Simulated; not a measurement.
# Be2C2Pr, PBE with spin-orbit coupling: a self-consistent calculation at fixed positions

Program: an electronic-structure code (development build), plane waves with its own PAW datasets. The cell is a known structure type with other elements put in, at an estimated volume. It was generated, and needn't be a real material.

## Input

Lengths are in Å, energies in eV and positions fractional. Keys for the starting density, mixing and convergence are left out.

```yaml
crystal:
  lattice:
    - [0.0, 3.656221, 0.0]
    - [3.656221, 0.0, 0.0]
    - [1.828111, 1.828111, -4.279599]
  atoms:
    - { symbol: Be, position: [0.75, 0.25, 0.5] }
    - { symbol: Be, position: [0.25, 0.75, 0.5] }
    - { symbol: C, position: [0.375, 0.375, 0.25] }
    - { symbol: C, position: [0.625, 0.625, 0.75] }
    - { symbol: Pr, position: [0.0, 0.0, 0.0], spin: 2, spin_axis: [0.0, 1.0, 0.0] }
kpoints:
  mp_grid: { grid: [5, 5, 4], shift: [0.0, 0.0, 0.5] }
magnetization:
  noncollinear: true
  spin_orbit: true
scf:
  occupations: { method: fermi_dirac }
hamiltonian:
  pseudopotentials: { kind: paw_fr }
  xc: pbe
basis:
  ecutwfc: 420
```

## Result

- Free energy: -7627.1090 eV per cell, -1525.4218 eV per atom (its zero depends on the PAW datasets)
- Energy extrapolated to zero smearing: -7627.0078 eV per cell
- Valence electrons: 25
- k-points at the start of the run: 50
- Spin: spinor wavefunctions
- Total spin moment of the cell: about (-0.2, 0.1, 1.9) μB

Electrons near each atom are the smooth valence density's integral over a sphere (radii in Å: Be 1.31, C 1.06, Pr 1.40). The spheres may overlap, only waves up to 11 Å⁻¹ are summed, and the values aren't ionic charges. The spin moments are the program's own, under a smooth weight round each atom that overlaps its neighbours', so an atom can show some of a neighbour's spin and they needn't add up to the total.

| Atom | Electrons | Spin moment (x, y, z), μB |
|---|---|---|
| Be 1 | 2.12 | 0.00, 0.00, 0.03 |
| Be 2 | 2.12 | 0.00, 0.00, 0.03 |
| C 3 | 3.54 | 0.00, 0.00, 0.00 |
| C 4 | 3.54 | 0.00, 0.00, 0.00 |
| Pr 5 | 10.59 | -0.20, 0.04, 1.64 |

Long-wave Fourier components of the smooth valence density, as its integral over the cell times exp(-iG·r), in electrons:

| h k l | d, Å | Re | Im |
|---|---|---|---|
| 0 0 1 | 4.280 | 6.17 | 0.00 |
| 0 1 0 | 3.362 | 2.82 | 0.00 |
| 0 1 1 | 3.362 | 2.82 | 0.00 |
| 1 0 0 | 3.362 | 2.82 | 0.00 |
| 1 0 1 | 3.362 | 2.82 | 0.00 |
| 1 1 1 | 2.585 | 7.52 | 0.00 |
| 1 -1 0 | 2.585 | 7.51 | 0.00 |
| 1 0 -1 | 2.249 | 5.52 | 0.00 |
| 0 1 2 | 2.249 | 5.52 | 0.00 |
| 0 1 -1 | 2.249 | 5.52 | 0.00 |
| 1 0 2 | 2.249 | 5.52 | 0.00 |
| 1 1 0 | 2.213 | 3.42 | 0.00 |
| 1 1 2 | 2.213 | 3.41 | 0.00 |
| 1 -1 -1 | 2.213 | 3.42 | 0.00 |

This state isn't known to be the ground state. An open f shell has many self-consistent states, and a run often ends in a higher one.
